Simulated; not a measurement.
# In2Ag4Ce2, PBE: a self-consistent calculation at fixed positions

Program: an electronic-structure code (development build), plane waves with its own PAW datasets. The cell is disordered. It was generated, and needn't be a real material.

## Input

Lengths are in Å, energies in eV and positions fractional. Keys for the starting density, mixing and convergence are left out.

```yaml
crystal:
  lattice:
    - [6.051657, 0.104, -0.849678]
    - [0.775214, 5.3571, -0.104558]
    - [-0.131597, -0.774248, 5.768493]
  atoms:
    - { symbol: In, position: [0.891989, 0.891749, 0.696566] }
    - { symbol: In, position: [0.253118, 0.209797, 0.951906] }
    - { symbol: Ag, position: [0.26659, 0.579644, 0.704241] }
    - { symbol: Ag, position: [0.516081, 0.034939, 0.395317] }
    - { symbol: Ag, position: [0.58957, 0.834002, 0.956413] }
    - { symbol: Ag, position: [0.678778, 0.34238, 0.802598] }
    - { symbol: Ce, position: [0.72654, 0.484037, 0.330073] }
    - { symbol: Ce, position: [0.043395, 0.913076, 0.233977] }
kpoints:
  mp_grid: { grid: [3, 4, 3], shift: [0.5, 0.5, 0.0] }
magnetization:
  spin_polarized: false
scf:
  occupations: { method: fermi_dirac }
  lower_state_search: "off"
hamiltonian:
  pseudopotentials: { kind: paw }
  xc: pbe
basis:
  ecutwfc: 420
```

## Result

- Free energy: -54707.6739 eV per cell, -6838.4592 eV per atom (its zero depends on the PAW datasets)
- Energy extrapolated to zero smearing: -54707.3857 eV per cell
- Valence electrons: 126
- k-points at the start of the run: 18
- Spin: not polarised

Electrons near each atom are the smooth valence density's integral over a sphere (radii in Å: In 1.40, Ag 1.40, Ce 1.40). The spheres may overlap, only waves up to 11 Å⁻¹ are summed, and the values aren't ionic charges.

| Atom | Electrons |
|---|---|
| In 1 | 11.81 |
| In 2 | 11.53 |
| Ag 3 | 18.16 |
| Ag 4 | 18.19 |
| Ag 5 | 18.30 |
| Ag 6 | 18.23 |
| Ce 7 | 9.40 |
| Ce 8 | 9.42 |

Long-wave Fourier components of the smooth valence density, as its integral over the cell times exp(-iG·r), in electrons:

| h k l | d, Å | Re | Im |
|---|---|---|---|
| 1 0 0 | 5.971 | -24.5 | 11.6 |
| 0 0 1 | 5.695 | 7.00 | 23.2 |
| 0 1 0 | 5.297 | 10.7 | 4.78 |
| 1 0 -1 | 4.446 | -5.45 | 1.48 |
| 1 1 0 | 4.270 | -3.01 | 10.6 |
| 0 1 -1 | 4.160 | 1.00 | 18.8 |
| 1 0 1 | 3.858 | -1.97 | 0.38 |
| 1 1 -1 | 3.816 | 8.22 | -34.4 |
| 1 -1 0 | 3.713 | -4.69 | 0.63 |
| 0 1 1 | 3.647 | -0.42 | -19.7 |
| 1 1 1 | 3.121 | -21.1 | 2.77 |
| 1 -1 1 | 3.116 | 2.23 | 9.60 |
| 1 -1 -1 | 3.104 | 27.1 | 3.78 |
| 2 0 0 | 2.986 | -8.91 | -17.0 |

This state isn't known to be the ground state.
